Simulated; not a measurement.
# BaTiP3, PBEsol: a self-consistent calculation at fixed positions

Program: an electronic-structure code (development build), plane waves with its own PAW datasets. The cell is a known structure type with other elements put in, at an estimated volume. It was generated, and needn't be a real material.

## Input

Lengths are in Å, energies in eV and positions fractional. Keys for the starting density, mixing and convergence are left out.

```yaml
crystal:
  lattice:
    - [4.434837, 0.0, 0.0]
    - [0.0, 4.434837, 0.0]
    - [0.0, 0.0, 4.434837]
  atoms:
    - { symbol: Ba, position: [0.0, 0.0, 0.0] }
    - { symbol: Ti, position: [0.5, 0.5, 0.5] }
    - { symbol: P, position: [0.5, 0.5, 0.0] }
    - { symbol: P, position: [0.0, 0.5, 0.5] }
    - { symbol: P, position: [0.5, 0.0, 0.5] }
kpoints:
  mp_grid: { grid: [4, 4, 4], shift: [0.5, 0.5, 0.5] }
magnetization:
  spin_polarized: false
scf:
  occupations: { method: fermi_dirac }
  lower_state_search: "off"
hamiltonian:
  pseudopotentials: { kind: paw }
  xc: pbesol
basis:
  ecutwfc: 420
```

## Result

- Free energy: -10558.8629 eV per cell, -2111.7726 eV per atom (its zero depends on the PAW datasets)
- Energy extrapolated to zero smearing: -10558.8232 eV per cell
- Valence electrons: 37
- k-points at the start of the run: 4
- Spin: not polarised

Electrons near each atom are the smooth valence density's integral over a sphere (radii in Å: Ba 1.40, Ti 1.40, P 1.39). The spheres may overlap, only waves up to 11 Å⁻¹ are summed, and the values aren't ionic charges.

| Atom | Electrons |
|---|---|
| Ba 1 | 7.52 |
| Ti 2 | 12.29 |
| P 3 | 4.75 |
| P 4 | 4.75 |
| P 5 | 4.75 |

Long-wave Fourier components of the smooth valence density, as its integral over the cell times exp(-iG·r), in electrons:

| h k l | d, Å | Re | Im |
|---|---|---|---|
| 0 0 1 | 4.435 | -6.68 | 0.00 |
| 0 1 0 | 4.435 | -6.68 | 0.00 |
| 1 0 0 | 4.435 | -6.68 | 0.00 |
| 0 1 1 | 3.136 | 9.42 | 0.00 |
| 0 1 -1 | 3.136 | 9.42 | 0.00 |
| 1 0 1 | 3.136 | 9.42 | 0.00 |
| 1 0 -1 | 3.136 | 9.42 | 0.00 |
| 1 1 0 | 3.136 | 9.42 | 0.00 |
| 1 -1 0 | 3.136 | 9.42 | 0.00 |
| 1 1 1 | 2.561 | -0.54 | 0.00 |
| 1 1 -1 | 2.561 | -0.54 | 0.00 |
| 1 -1 1 | 2.561 | -0.54 | 0.00 |
| 1 -1 -1 | 2.561 | -0.54 | 0.00 |
| 0 0 2 | 2.217 | 8.80 | 0.00 |

This state isn't known to be the ground state.
